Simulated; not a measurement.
# As2Te2Y2, PBEsol: a self-consistent calculation at fixed positions

Program: an electronic-structure code (development build), plane waves with its own PAW datasets. The cell is a known structure type with other elements put in, at an estimated volume. It was generated, and needn't be a real material.

## Input

Lengths are in Å, energies in eV and positions fractional. Keys for the starting density, mixing and convergence are left out.

```yaml
crystal:
  lattice:
    - [0.0, 4.169763, 0.0]
    - [4.169763, 0.0, 0.0]
    - [2.084882, 2.084882, -8.657852]
  atoms:
    - { symbol: As, position: [0.5, 0.0, 0.0] }
    - { symbol: As, position: [0.0, 0.5, 0.0] }
    - { symbol: Te, position: [0.3095, 0.3095, 0.381] }
    - { symbol: Te, position: [0.6905, 0.6905, 0.619] }
    - { symbol: "Y", position: [0.1145, 0.1145, 0.771] }
    - { symbol: "Y", position: [0.8855, 0.8855, 0.229] }
kpoints:
  mp_grid: { grid: [5, 5, 2], shift: [0.5, 0.5, 0.5] }
magnetization:
  spin_polarized: false
scf:
  occupations: { method: fermi_dirac }
  lower_state_search: "off"
hamiltonian:
  pseudopotentials: { kind: paw }
  xc: pbesol
basis:
  ecutwfc: 420
```

## Result

- Free energy: -31025.8840 eV per cell, -5170.9807 eV per atom (its zero depends on the PAW datasets)
- Energy extrapolated to zero smearing: -31025.8247 eV per cell
- Valence electrons: 84
- k-points at the start of the run: 15
- Spin: not polarised

Electrons near each atom are the smooth valence density's integral over a sphere (radii in Å: As 1.40, Te 1.40, Y 1.40). The spheres may overlap, only waves up to 11 Å⁻¹ are summed, and the values aren't ionic charges.

| Atom | Electrons |
|---|---|
| As 1 | 14.04 |
| As 2 | 14.04 |
| Te 3 | 14.11 |
| Te 4 | 14.11 |
| Y 5 | 8.89 |
| Y 6 | 8.89 |

Long-wave Fourier components of the smooth valence density, as its integral over the cell times exp(-iG·r), in electrons:

| h k l | d, Å | Re | Im |
|---|---|---|---|
| 0 0 1 | 8.658 | 9.13 | 0.00 |
| 0 0 2 | 4.329 | 11.9 | 0.00 |
| 0 1 0 | 4.054 | 1.94 | 0.00 |
| 0 1 1 | 4.054 | 1.94 | 0.00 |
| 1 0 0 | 4.054 | 1.94 | 0.00 |
| 1 0 1 | 4.054 | 1.94 | 0.00 |
| 0 1 2 | 3.380 | 12.2 | 0.00 |
| 1 0 2 | 3.380 | 12.2 | 0.00 |
| 0 1 -1 | 3.380 | 12.2 | 0.00 |
| 1 0 -1 | 3.380 | 12.2 | 0.00 |
| 1 1 1 | 2.949 | 8.74 | 0.00 |
| 1 -1 0 | 2.949 | 8.73 | 0.00 |
| 0 0 3 | 2.886 | 26.8 | 0.00 |
| 1 1 0 | 2.791 | -30.7 | 0.00 |

This state isn't known to be the ground state.
